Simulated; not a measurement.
# Na2Sc2O4, r2SCAN: a self-consistent calculation at fixed positions

Program: an electronic-structure code (development build), plane waves with its own PAW datasets. The cell is a known structure type with other elements put in, at an estimated volume, with no exact symmetry. It was generated, and needn't be a real material.

## Input

Lengths are in Å, energies in eV and positions fractional. Keys for the starting density, mixing and convergence are left out.

```yaml
crystal:
  lattice:
    - [4.48715392, 2.6415643, -0.16228011]
    - [-1.54274206, 2.7230118, -0.03885527]
    - [-0.08220025, -1.93965135, 5.39966663]
  atoms:
    - { symbol: Na, position: [0.243599, 0.735638, 0.482769] }
    - { symbol: Na, position: [0.72071, 0.372147, 0.480586] }
    - { symbol: Sc, position: [0.994069, 0.037864, 0.971702] }
    - { symbol: Sc, position: [0.491359, 0.524743, 0.072413] }
    - { symbol: O, position: [0.092023, 0.35156, 0.770563] }
    - { symbol: O, position: [0.661095, 0.825402, 0.79103] }
    - { symbol: O, position: [0.361892, 0.095149, 0.228062] }
    - { symbol: O, position: [0.844341, 0.679597, 0.192388] }
kpoints:
  mp_grid: { grid: [4, 6, 4], shift: [0.0, 0.0, 0.5] }
magnetization:
  spin_polarized: false
scf:
  occupations: { method: fermi_dirac }
  lower_state_search: "off"
hamiltonian:
  pseudopotentials: { kind: paw }
  xc: r2scan
basis:
  ecutwfc: 500
```

## Result

- Free energy: -9543.8339 eV per cell, -1192.9792 eV per atom (its zero depends on the PAW datasets)
- Energy extrapolated to zero smearing: -9543.8339 eV per cell
- Valence electrons: 64
- k-points at the start of the run: 48
- Spin: not polarised

Electrons near each atom are the smooth valence density's integral over a sphere (radii in Å: Na 1.40, Sc 1.40, O 0.95). The spheres may overlap, only waves up to 11 Å⁻¹ are summed, and the values aren't ionic charges.

| Atom | Electrons |
|---|---|
| Na 1 | 8.57 |
| Na 2 | 8.89 |
| Sc 3 | 10.71 |
| Sc 4 | 10.53 |
| O 5 | 5.78 |
| O 6 | 5.78 |
| O 7 | 5.88 |
| O 8 | 5.83 |

Long-wave Fourier components of the smooth valence density, as the integral over the cell of the density times exp(-iG·r), in electrons:

| h k l | d, Å | Re | Im |
|---|---|---|---|
| 0 0 1 | 5.344 | 5.79 | -3.80 |
| 1 0 0 | 5.083 | 0.15 | 1.86 |
| 1 0 -1 | 4.164 | 3.72 | -5.43 |
| 1 0 1 | 3.338 | 0.60 | 8.13 |
| 0 1 -1 | 3.022 | 3.80 | -2.61 |
| 0 1 0 | 2.983 | -4.09 | 3.27 |
| 1 1 -1 | 2.685 | -5.44 | 3.66 |
| 0 0 2 | 2.672 | 6.21 | -0.46 |
| 1 -1 0 | 2.631 | 4.60 | -2.13 |
| 1 0 -2 | 2.611 | 0.62 | -5.79 |
| 2 0 0 | 2.542 | -3.52 | -1.31 |
| 1 -1 1 | 2.519 | 5.85 | 6.74 |
| 1 1 0 | 2.518 | 6.30 | -6.42 |
| 2 0 -1 | 2.518 | 6.64 | 2.14 |

This state isn't known to be the ground state.
